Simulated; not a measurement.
# P2Fe2Se6, RPBE: a self-consistent calculation at fixed positions

Program: an electronic-structure code (development build), plane waves with its own PAW datasets. The cell is strained, with displaced atoms. It was generated, and needn't be a real material.

## Input

Lengths are in Å, energies in eV and positions fractional. Keys for the starting density, mixing and convergence are left out.

```yaml
crystal:
  lattice:
    - [6.319252, 0.111791, -0.018121]
    - [-3.062812, 5.556171, -0.01715]
    - [-3.146445, 1.782909, 6.812499]
  atoms:
    - { symbol: P, position: [0.55494, 0.437021, 0.673211] }
    - { symbol: Fe, position: [0.839137, 0.164908, 0.498691] }
    - { symbol: Fe, position: [0.161423, 0.845419, 0.488376] }
    - { symbol: Se, position: [0.567349, 0.032134, 0.779715] }
    - { symbol: Se, position: [0.939656, 0.749794, 0.747851] }
    - { symbol: Se, position: [0.225453, 0.453717, 0.74162] }
    - { symbol: P, position: [0.475126, 0.55829, 0.365164] }
    - { symbol: Se, position: [0.427706, 0.944052, 0.241723] }
    - { symbol: Se, position: [0.104594, 0.273371, 0.218676] }
    - { symbol: Se, position: [0.73334, 0.56862, 0.242115] }
kpoints:
  mp_grid: { grid: [4, 4, 3], shift: [0.0, 0.0, 0.5] }
magnetization:
  spin_polarized: false
scf:
  occupations: { method: cold, width: 0.0196 }
  lower_state_search: "off"
hamiltonian:
  pseudopotentials: { kind: paw }
  xc: rpbe
basis:
  ecutwfc: 420
```

## Result

- Free energy: -43336.9809 eV per cell, -4333.6981 eV per atom (its zero depends on the PAW datasets)
- Energy extrapolated to zero smearing: -43336.9809 eV per cell
- Valence electrons: 138
- k-points at the start of the run: 26
- Spin: not polarised

Electrons near each atom are the smooth valence density's integral over a sphere (radii in Å: P 1.39, Fe 1.40, Se 1.40). The spheres may overlap, only waves up to 11 Å⁻¹ are summed, and the values aren't ionic charges.

| Atom | Electrons |
|---|---|
| P 1 | 4.75 |
| Fe 2 | 15.05 |
| Fe 3 | 15.20 |
| Se 4 | 14.83 |
| Se 5 | 14.93 |
| Se 6 | 14.88 |
| P 7 | 4.97 |
| Se 8 | 14.88 |
| Se 9 | 14.89 |
| Se 10 | 15.05 |

Long-wave Fourier components of the smooth valence density, as its integral over the cell times exp(-iG·r), in electrons:

| h k l | d, Å | Re | Im |
|---|---|---|---|
| 0 0 1 | 6.812 | -28.1 | -0.65 |
| 0 1 0 | 5.422 | 7.43 | 3.40 |
| 1 0 0 | 5.377 | 7.77 | -3.09 |
| 1 -1 -1 | 5.242 | 10.1 | 7.74 |
| 1 0 -1 | 4.922 | -12.5 | -4.48 |
| 0 1 1 | 4.898 | -15.8 | -1.67 |
| 1 -1 0 | 4.790 | -13.0 | 1.67 |
| 0 1 -1 | 3.795 | -1.79 | -2.64 |
| 1 0 1 | 3.753 | -11.5 | 4.49 |
| 1 -1 -2 | 3.719 | -8.75 | 5.73 |
| 0 0 2 | 3.406 | -45.3 | -1.81 |
| 1 0 -2 | 3.314 | 17.1 | 8.40 |
| 0 1 2 | 3.289 | 10.5 | 2.21 |
| 1 1 0 | 3.268 | -10.5 | -0.46 |

This state isn't known to be the ground state.
